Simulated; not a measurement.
# Fe2S2, PBE: a self-consistent calculation at fixed positions

Program: an electronic-structure code (development build), plane waves with its own PAW datasets. The cell is a known structure type with other elements put in, at an estimated volume. It was generated, and needn't be a real material.

## Input

Lengths are in Å, energies in eV and positions fractional. Keys for the starting density, mixing and convergence are left out.

```yaml
crystal:
  lattice:
    - [1.838724, 3.18476, 0.0]
    - [-1.838724, 3.18476, 0.0]
    - [0.0, 0.0, 6.015536]
  atoms:
    - { symbol: Fe, position: [0.66667, 0.66666, 0.0] }
    - { symbol: Fe, position: [0.33334, 0.33333, 0.5] }
    - { symbol: S, position: [0.66667, 0.66666, 0.375] }
    - { symbol: S, position: [0.33334, 0.33333, 0.875] }
kpoints:
  mp_grid: { grid: [6, 6, 3], shift: [0.0, 0.0, 0.0] }
magnetization:
  spin_polarized: false
scf:
  occupations: { method: fermi_dirac }
  lower_state_search: "off"
hamiltonian:
  pseudopotentials: { kind: paw }
  xc: pbe
basis:
  ecutwfc: 420
```

## Result

- Free energy: -10765.6105 eV per cell, -2691.4026 eV per atom (its zero depends on the PAW datasets)
- Energy extrapolated to zero smearing: -10765.5157 eV per cell
- Valence electrons: 44
- k-points at the start of the run: 14
- Spin: not polarised

Electrons near each atom are the smooth valence density's integral over a sphere (radii in Å: Fe 1.40, S 1.32). The spheres may overlap, only waves up to 11 Å⁻¹ are summed, and the values aren't ionic charges.

| Atom | Electrons |
|---|---|
| Fe 1 | 15.87 |
| Fe 2 | 15.87 |
| S 3 | 5.55 |
| S 4 | 5.55 |

Long-wave Fourier components of the smooth valence density, as the integral over the cell of the density times exp(-iG·r), in electrons:

| h k l | d, Å | Re | Im |
|---|---|---|---|
| 0 1 0 | 3.185 | -14.6 | 0.00 |
| 1 0 0 | 3.185 | -14.6 | 0.00 |
| 1 1 0 | 3.185 | -14.6 | 0.00 |
| 0 0 2 | 3.008 | 22.9 | 5.21 |
| 0 1 1 | 2.815 | 2.81 | 16.2 |
| 0 1 -1 | 2.815 | -2.81 | 16.2 |
| 1 0 1 | 2.815 | 2.81 | 16.2 |
| 1 0 -1 | 2.815 | -2.81 | 16.2 |
| 1 1 1 | 2.815 | -2.81 | -16.2 |
| 1 1 -1 | 2.815 | 2.81 | -16.2 |
| 0 1 2 | 2.187 | -9.16 | -1.13 |
| 0 1 -2 | 2.187 | -9.16 | 1.13 |
| 1 0 2 | 2.187 | -9.16 | -1.13 |
| 1 0 -2 | 2.187 | -9.16 | 1.13 |

This state isn't known to be the ground state. Spin polarisation was switched off, and a magnetic state may lie much lower.
